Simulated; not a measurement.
# Cl4Se4, r2SCAN with spin-orbit coupling: a self-consistent calculation at fixed positions

Program: an electronic-structure code (development build), plane waves with its own PAW datasets. The cell is a known structure type with other elements put in, then strained and with its atoms displaced. It was generated, and needn't be a real material.

## Input

Lengths are in Å, energies in eV and positions fractional. Keys for the starting density, mixing and convergence are left out.

```yaml
crystal:
  lattice:
    - [0.003677, 3.669851, -0.000644]
    - [6.760385, -1.828163, 0.007846]
    - [-0.261773, 1.836126, -8.282064]
  atoms:
    - { symbol: Cl, position: [0.673674, 0.130151, 0.821723] }
    - { symbol: Cl, position: [0.364658, 0.871614, 0.182584] }
    - { symbol: Se, position: [0.919847, 0.701133, 0.852903] }
    - { symbol: Se, position: [0.075727, 0.297662, 0.168367] }
    - { symbol: Cl, position: [0.11051, 0.780537, 0.559462] }
    - { symbol: Cl, position: [0.891323, 0.234738, 0.446203] }
    - { symbol: Se, position: [0.280362, 0.424394, 0.810441] }
    - { symbol: Se, position: [0.711718, 0.57253, 0.207062] }
kpoints:
  mp_grid: { grid: [5, 3, 2], shift: [0.5, 0.5, 0.0] }
magnetization:
  noncollinear: true
  spin_orbit: true
scf:
  occupations: { method: gaussian, width: 0.2314 }
hamiltonian:
  pseudopotentials: { kind: paw_fr }
  xc: r2scan
basis:
  ecutwfc: 500
```

## Result

- Free energy: -26233.0189 eV per cell, -3279.1274 eV per atom (its zero depends on the PAW datasets)
- Energy extrapolated to zero smearing: -26233.0189 eV per cell
- Valence electrons: 92
- k-points at the start of the run: 16
- Spin: spinor wavefunctions, with every site's spin moment under 0.01 μB

Electrons near each atom are the smooth valence density's integral over a sphere (radii in Å: Cl 1.28, Se 1.40). The spheres may overlap, only waves up to 11 Å⁻¹ are summed, and the values aren't ionic charges.

| Atom | Electrons |
|---|---|
| Cl 1 | 6.11 |
| Cl 2 | 6.10 |
| Se 3 | 14.66 |
| Se 4 | 14.72 |
| Cl 5 | 6.04 |
| Cl 6 | 6.09 |
| Se 7 | 14.68 |
| Se 8 | 14.67 |

Long-wave Fourier components of the smooth valence density, as the integral over the cell of the density times exp(-iG·r), in electrons:

| h k l | d, Å | Re | Im |
|---|---|---|---|
| 0 0 1 | 8.281 | 19.2 | -1.45 |
| 0 1 0 | 6.759 | -24.4 | -0.37 |
| 0 1 -1 | 5.323 | -3.92 | -0.15 |
| 0 1 1 | 5.154 | -17.1 | 1.59 |
| 0 0 2 | 4.141 | -28.6 | 3.43 |
| 0 1 -2 | 3.584 | 20.3 | 4.37 |
| 0 1 2 | 3.480 | 12.6 | -0.56 |
| 1 0 0 | 3.471 | 17.1 | 0.68 |
| 1 -1 1 | 3.468 | 10.7 | 0.05 |
| 1 0 1 | 3.459 | 9.94 | 0.48 |
| 1 -1 0 | 3.455 | 6.69 | 1.01 |
| 0 2 0 | 3.379 | -12.9 | 0.86 |
| 0 2 -1 | 3.166 | 0.89 | -0.55 |
| 0 2 1 | 3.093 | 0.26 | -0.40 |

This state isn't known to be the ground state.
